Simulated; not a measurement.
# Sm2V2O8, r2SCAN: a self-consistent calculation at fixed positions

Program: an electronic-structure code (development build), plane waves with its own PAW datasets. The cell is a known structure type with other elements put in, at an estimated volume. It was generated, and needn't be a real material.

## Input

Lengths are in Å, energies in eV and positions fractional. Keys for the starting density, mixing and convergence are left out.

```yaml
crystal:
  lattice:
    - [-3.67692063, 3.67692063, 3.22307432]
    - [3.67692063, -3.67692063, 3.22307432]
    - [3.67692063, 3.67692063, -3.22307432]
  atoms:
    - { symbol: Sm, position: [0.0, 0.0, 0.0] }
    - { symbol: Sm, position: [0.75, 0.25, 0.5] }
    - { symbol: V, position: [0.5, 0.5, 0.0] }
    - { symbol: V, position: [0.25, 0.75, 0.5] }
    - { symbol: O, position: [0.514, 0.332, 0.182] }
    - { symbol: O, position: [0.082, 0.4, 0.318] }
    - { symbol: O, position: [0.15, 0.332, 0.818] }
    - { symbol: O, position: [0.082, 0.764, 0.682] }
    - { symbol: O, position: [0.236, 0.918, 0.318] }
    - { symbol: O, position: [0.668, 0.486, 0.818] }
    - { symbol: O, position: [0.6, 0.918, 0.682] }
    - { symbol: O, position: [0.668, 0.85, 0.182] }
kpoints:
  mp_grid: { grid: [4, 4, 4], shift: [0.0, 0.0, 0.0] }
magnetization:
  spin_polarized: false
scf:
  occupations: { method: fermi_dirac }
  lower_state_search: standard
hamiltonian:
  pseudopotentials: { kind: paw }
  xc: r2scan
basis:
  ecutwfc: 500
```

## Result

- Free energy: -26905.9599 eV per cell, -2242.1633 eV per atom (its zero depends on the PAW datasets)
- Energy extrapolated to zero smearing: -26905.7005 eV per cell
- Valence electrons: 106
- k-points at the start of the run: 36 (the crystal's symmetry wasn't imposed)
- Spin: not polarised

Electrons near each atom are the smooth valence density's integral over a sphere (radii in Å: Sm 1.40, V 1.40, O 0.95). The spheres may overlap, only waves up to 11 Å⁻¹ are summed, and the values aren't ionic charges.

| Atom | Electrons |
|---|---|
| Sm 1 | 13.53 |
| Sm 2 | 13.53 |
| V 3 | 14.66 |
| V 4 | 14.66 |
| O 5 | 5.74 |
| O 6 | 5.74 |
| O 7 | 5.74 |
| O 8 | 5.74 |
| O 9 | 5.74 |
| O 10 | 5.74 |
| O 11 | 5.74 |
| O 12 | 5.74 |

Long-wave Fourier components of the smooth valence density, as its integral over the cell times exp(-iG·r), in electrons:

| h k l | d, Å | Re | Im |
|---|---|---|---|
| 1 0 0 | 4.848 | -0.51 | -0.51 |
| 0 1 0 | 4.848 | -0.51 | 0.51 |
| 0 1 -1 | 4.848 | -0.50 | -0.50 |
| 1 0 -1 | 4.848 | -0.51 | 0.51 |
| 1 -1 1 | 3.677 | 45.5 | 0.00 |
| 1 -1 -1 | 3.677 | 45.5 | 0.00 |
| 0 1 1 | 2.929 | -6.82 | -6.82 |
| 0 1 -2 | 2.929 | -6.82 | 6.82 |
| 1 0 1 | 2.929 | -6.82 | 6.82 |
| 1 0 -2 | 2.929 | -6.82 | -6.82 |
| 1 -2 0 | 2.929 | -6.82 | 6.82 |
| 1 -2 1 | 2.929 | -6.82 | -6.82 |
| 2 -1 0 | 2.929 | -6.82 | 6.82 |
| 2 -1 -1 | 2.929 | -6.82 | -6.82 |

This state isn't known to be the ground state.
